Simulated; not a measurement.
# Cr4V2C4, a composed functional: a self-consistent calculation at fixed positions

Program: an electronic-structure code (development build), plane waves with its own PAW datasets. The cell is strained, with displaced atoms. It was generated, and needn't be a real material.

## Input

Lengths are in Å, energies in eV and positions fractional. Keys for the starting density, mixing and convergence are left out.

```yaml
crystal:
  lattice:
    - [2.852641, -0.006108, -0.003781]
    - [1.436254, -4.624502, -0.001872]
    - [0.009273, 2.8e-05, -6.960088]
  atoms:
    - { symbol: Cr, position: [0.163649, 0.715858, 0.929394] }
    - { symbol: Cr, position: [0.893184, 0.284228, 0.422393] }
    - { symbol: Cr, position: [0.866758, 0.275391, 0.073134] }
    - { symbol: Cr, position: [0.140687, 0.714027, 0.571328] }
    - { symbol: V, position: [0.408279, 0.213068, 0.748208] }
    - { symbol: V, position: [0.600237, 0.810627, 0.254319] }
    - { symbol: C, position: [0.746394, 0.484063, 0.749325] }
    - { symbol: C, position: [0.22407, 0.510283, 0.239652] }
    - { symbol: C, position: [0.482307, 0.997061, 0.003258] }
    - { symbol: C, position: [0.498603, 0.994442, 0.495561] }
kpoints:
  mp_grid: { grid: [7, 4, 3], shift: [0.0, 0.0, 0.5] }
magnetization:
  spin_polarized: false
scf:
  occupations: { method: fermi_dirac }
  lower_state_search: "off"
hamiltonian:
  pseudopotentials: { kind: paw }
  xc: { exchange: { pbe: 0.81, b88: 0.19 }, correlation: pbe }
basis:
  ecutwfc: 420
```

## Result

- Free energy: -20348.7830 eV per cell, -2034.8783 eV per atom (its zero depends on the PAW datasets)
- Energy extrapolated to zero smearing: -20348.6630 eV per cell
- Valence electrons: 98
- k-points at the start of the run: 43
- Spin: not polarised

Electrons near each atom are the smooth valence density's integral over a sphere (radii in Å: Cr 1.40, V 1.40, C 1.06). The spheres may overlap, only waves up to 11 Å⁻¹ are summed, and the values aren't ionic charges.

| Atom | Electrons |
|---|---|
| Cr 1 | 14.23 |
| Cr 2 | 14.22 |
| Cr 3 | 14.32 |
| Cr 4 | 14.22 |
| V 5 | 13.44 |
| V 6 | 13.48 |
| C 7 | 4.09 |
| C 8 | 3.99 |
| C 9 | 4.23 |
| C 10 | 4.24 |

Long-wave Fourier components of the smooth valence density, as its integral over the cell times exp(-iG·r), in electrons:

| h k l | d, Å | Re | Im |
|---|---|---|---|
| 0 0 1 | 6.960 | -0.05 | -0.80 |
| 0 1 0 | 4.621 | -2.97 | -0.56 |
| 0 1 -1 | 3.850 | 0.03 | 1.37 |
| 0 1 1 | 3.850 | 0.59 | -2.11 |
| 0 0 2 | 3.480 | 6.44 | 0.24 |
| 0 1 -2 | 2.780 | -0.15 | 1.20 |
| 0 1 2 | 2.780 | -0.78 | 1.38 |
| 1 1 0 | 2.729 | 4.72 | -0.93 |
| 1 0 0 | 2.723 | 6.13 | -2.25 |
| 1 1 1 | 2.543 | -14.3 | 2.26 |
| 1 1 -1 | 2.538 | 19.4 | -2.22 |
| 1 0 1 | 2.538 | 14.1 | -1.97 |
| 1 0 -1 | 2.533 | -16.8 | 1.83 |
| 0 0 3 | 2.320 | 1.22 | -0.57 |

This state isn't known to be the ground state.
